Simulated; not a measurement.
# K2Zn2Sb2, PBE: a self-consistent calculation at fixed positions

Program: an electronic-structure code (development build), plane waves with its own PAW datasets. The cell matches entry 7221375 of the Crystallography Open Database, at 0.993 times its volume per atom.

## Input

Lengths are in Å, energies in eV and positions fractional. Keys for the starting density, mixing and convergence are left out.

```yaml
crystal:
  lattice:
    - [4.529837, 0.0, 0.0]
    - [-2.264919, 3.922959, 0.0]
    - [0.0, 0.0, 10.476496]
  atoms:
    - { symbol: K, position: [0.0, 0.0, 0.0] }
    - { symbol: K, position: [0.0, 0.0, 0.5] }
    - { symbol: Zn, position: [0.3333, 0.6667, 0.75] }
    - { symbol: Zn, position: [0.6666, 0.3333, 0.25] }
    - { symbol: Sb, position: [0.3333, 0.6667, 0.25] }
    - { symbol: Sb, position: [0.6666, 0.3333, 0.75] }
kpoints:
  mp_grid: { grid: [5, 5, 2], shift: [0.0, 0.0, 0.0] }
magnetization:
  spin_polarized: false
scf:
  occupations: { method: fermi_dirac }
  lower_state_search: "off"
hamiltonian:
  pseudopotentials: { kind: paw }
  xc: pbe
basis:
  ecutwfc: 420
```

## Result

- Free energy: -22684.9702 eV per cell, -3780.8284 eV per atom (its zero depends on the PAW datasets)
- Energy extrapolated to zero smearing: -22684.9674 eV per cell
- Valence electrons: 72
- k-points at the start of the run: 18
- Spin: not polarised

Electrons near each atom are the smooth valence density's integral over a sphere (radii in Å: K 1.40, Zn 1.40, Sb 1.40). The spheres may overlap, only waves up to 11 Å⁻¹ are summed, and the values aren't ionic charges.

| Atom | Electrons |
|---|---|
| K 1 | 7.84 |
| K 2 | 7.84 |
| Zn 3 | 11.21 |
| Zn 4 | 11.21 |
| Sb 5 | 13.23 |
| Sb 6 | 13.23 |

Long-wave Fourier components of the smooth valence density, as its integral over the cell times exp(-iG·r), in electrons:

| h k l | d, Å | Re | Im |
|---|---|---|---|
| 0 0 2 | 5.238 | -31.6 | 0.00 |
| 0 1 0 | 3.923 | -8.07 | 0.00 |
| 1 0 0 | 3.923 | -8.08 | -0.01 |
| 1 -1 0 | 3.923 | -8.08 | -0.01 |
| 0 1 1 | 3.674 | 1.94 | 0.00 |
| 0 1 -1 | 3.674 | -1.94 | 0.00 |
| 1 0 1 | 3.674 | -1.94 | 0.00 |
| 1 0 -1 | 3.674 | 1.94 | 0.00 |
| 1 -1 1 | 3.674 | 1.94 | 0.00 |
| 1 -1 -1 | 3.674 | -1.94 | 0.00 |
| 0 1 2 | 3.140 | 28.3 | 0.00 |
| 0 1 -2 | 3.140 | 28.3 | 0.00 |
| 1 0 2 | 3.140 | 28.4 | 0.01 |
| 1 0 -2 | 3.140 | 28.4 | 0.01 |

This state isn't known to be the ground state.
